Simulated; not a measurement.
# In2Te4K2, a composed functional: a self-consistent calculation at fixed positions

Program: an electronic-structure code (development build), plane waves with its own PAW datasets. The cell is a slab in vacuum. It was generated, and needn't be a real material.

## Input

Lengths are in Å, energies in eV and positions fractional. Keys for the starting density, mixing and convergence are left out.

```yaml
crystal:
  lattice:
    - [11.206026, 0.0, 0.0]
    - [-1.384238, 6.806539, 0.0]
    - [0.0, 0.0, 18.92558014]
  atoms:
    - { symbol: In, position: [0.633186, 0.16635, 0.45278242] }
    - { symbol: In, position: [0.870398, 0.51622, 0.54330744] }
    - { symbol: Te, position: [0.414562, 0.935715, 0.49212296] }
    - { symbol: Te, position: [0.797942, 0.065451, 0.52360634] }
    - { symbol: Te, position: [0.045328, 0.624404, 0.49235521] }
    - { symbol: Te, position: [0.652614, 0.582984, 0.46935656] }
    - { symbol: K, position: [0.09895, 0.172439, 0.44912758] }
    - { symbol: K, position: [0.330523, 0.423079, 0.55087242] }
kpoints:
  mp_grid: { grid: [2, 3, 1], shift: [0.5, 0.0, 0.0] }
magnetization:
  spin_polarized: false
scf:
  occupations: { method: fermi_dirac }
  lower_state_search: "off"
hamiltonian:
  pseudopotentials: { kind: paw }
  xc:
    exchange: { pbe: { weight: 1.0, kappa: 0.469, mu: 0.2233 } }
    correlation: pbesol
efield:
  axis: 3
  dipole_correction: true
basis:
  ecutwfc: 420
```

## Result

- Free energy: -42196.1398 eV per cell, -5274.5175 eV per atom (its zero depends on the PAW datasets)
- Energy extrapolated to zero smearing: -42196.1228 eV per cell
- Valence electrons: 108
- k-points at the start of the run: 3
- Spin: not polarised

Electrons near each atom are the smooth valence density's integral over a sphere (radii in Å: In 1.40, Te 1.40, K 1.40). The spheres may overlap, only waves up to 11 Å⁻¹ are summed, and the values aren't ionic charges.

| Atom | Electrons |
|---|---|
| In 1 | 11.54 |
| In 2 | 11.77 |
| Te 3 | 14.07 |
| Te 4 | 14.19 |
| Te 5 | 14.45 |
| Te 6 | 14.04 |
| K 7 | 7.80 |
| K 8 | 7.78 |

Long-wave Fourier components of the smooth valence density, as its integral over the cell times exp(-iG·r), in electrons:

| h k l | d, Å | Re | Im |
|---|---|---|---|
| 0 0 1 | 18.926 | -104 | -2.56 |
| 1 0 0 | 10.981 | 0.06 | 21.1 |
| 1 0 1 | 9.498 | 0.49 | -16.6 |
| 1 0 -1 | 9.498 | -0.73 | -23.8 |
| 0 0 2 | 9.463 | 92.3 | 4.72 |
| 1 0 2 | 7.168 | -0.76 | 11.1 |
| 1 0 -2 | 7.168 | 1.30 | 24.5 |
| 0 1 0 | 6.806 | -4.91 | -1.67 |
| 0 1 1 | 6.405 | 3.35 | -2.68 |
| 0 1 -1 | 6.405 | 5.58 | 4.49 |
| 1 -1 0 | 6.383 | -20.2 | -4.42 |
| 0 0 3 | 6.309 | -75.7 | -6.23 |
| 1 -1 1 | 6.048 | 17.7 | 4.11 |
| 1 -1 -1 | 6.048 | 22.2 | 4.51 |

This state isn't known to be the ground state.
